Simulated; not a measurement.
# Al2Ti2Zn4Cl, a composed functional: a self-consistent calculation at fixed positions

Program: an electronic-structure code (development build), plane waves with its own PAW datasets. The cell is a crystal's, with a point defect. It was generated, and needn't be a real material.

## Input

Lengths are in Å, energies in eV and positions fractional. Keys for the starting density, mixing and convergence are left out.

```yaml
crystal:
  lattice:
    - [-3.326677, 0.003241, 3.417664]
    - [3.326397, -0.01095, 3.417385]
    - [-0.014191, 6.716882, -0.007709]
  atoms:
    - { symbol: Al, position: [0.001627, 0.995485, 0.999984] }
    - { symbol: Al, position: [0.494655, 0.501225, 0.510706] }
    - { symbol: Ti, position: [0.993997, 0.988406, 0.497098] }
    - { symbol: Ti, position: [0.499534, 0.486014, 0.004477] }
    - { symbol: Zn, position: [0.021206, 0.49235, 0.246525] }
    - { symbol: Zn, position: [0.513, 0.998897, 0.752893] }
    - { symbol: Zn, position: [0.987006, 0.51097, 0.740517] }
    - { symbol: Zn, position: [0.491208, 0.992409, 0.249158] }
    - { symbol: Cl, position: [0.886841, 0.475616, 0.491941] }
kpoints:
  mp_grid: { grid: [4, 4, 3], shift: [0.5, 0.5, 0.5] }
magnetization:
  spin_polarized: false
scf:
  occupations: { method: fermi_dirac }
  lower_state_search: "off"
hamiltonian:
  pseudopotentials: { kind: paw }
  xc: { exchange: r2scan, correlation: pbesol }
basis:
  ecutwfc: 500
```

## Result

- Free energy: -20499.5440 eV per cell, -2277.7271 eV per atom (its zero depends on the PAW datasets)
- Energy extrapolated to zero smearing: -20499.4196 eV per cell
- Valence electrons: 85
- k-points at the start of the run: 24
- Spin: not polarised

Electrons near each atom are the smooth valence density's integral over a sphere (radii in Å: Al 1.40, Ti 1.40, Zn 1.40, Cl 1.28). The spheres may overlap, only waves up to 11 Å⁻¹ are summed, and the values aren't ionic charges.

| Atom | Electrons |
|---|---|
| Al 1 | 1.76 |
| Al 2 | 2.69 |
| Ti 3 | 10.81 |
| Ti 4 | 10.53 |
| Zn 5 | 12.28 |
| Zn 6 | 11.21 |
| Zn 7 | 12.33 |
| Zn 8 | 11.21 |
| Cl 9 | 7.79 |

Long-wave Fourier components of the smooth valence density, as its integral over the cell times exp(-iG·r), in electrons:

| h k l | d, Å | Re | Im |
|---|---|---|---|
| 0 0 1 | 6.717 | -6.12 | -0.66 |
| 1 0 0 | 4.768 | 3.70 | 3.42 |
| 0 1 0 | 4.767 | -5.01 | -0.12 |
| 0 1 -1 | 3.896 | -9.30 | -1.01 |
| 1 0 1 | 3.890 | -22.2 | -3.43 |
| 1 0 -1 | 3.885 | -15.8 | -3.20 |
| 0 1 1 | 3.879 | -10.8 | -0.48 |
| 1 1 0 | 3.417 | -21.2 | -0.99 |
| 0 0 2 | 3.358 | -14.8 | -1.10 |
| 1 -1 0 | 3.326 | -21.7 | -2.00 |
| 1 1 -1 | 3.049 | 3.10 | 2.76 |
| 1 1 1 | 3.043 | 1.52 | 2.33 |
| 1 -1 1 | 2.986 | 4.78 | 1.37 |
| 1 -1 -1 | 2.976 | 1.00 | 1.64 |

This state isn't known to be the ground state.
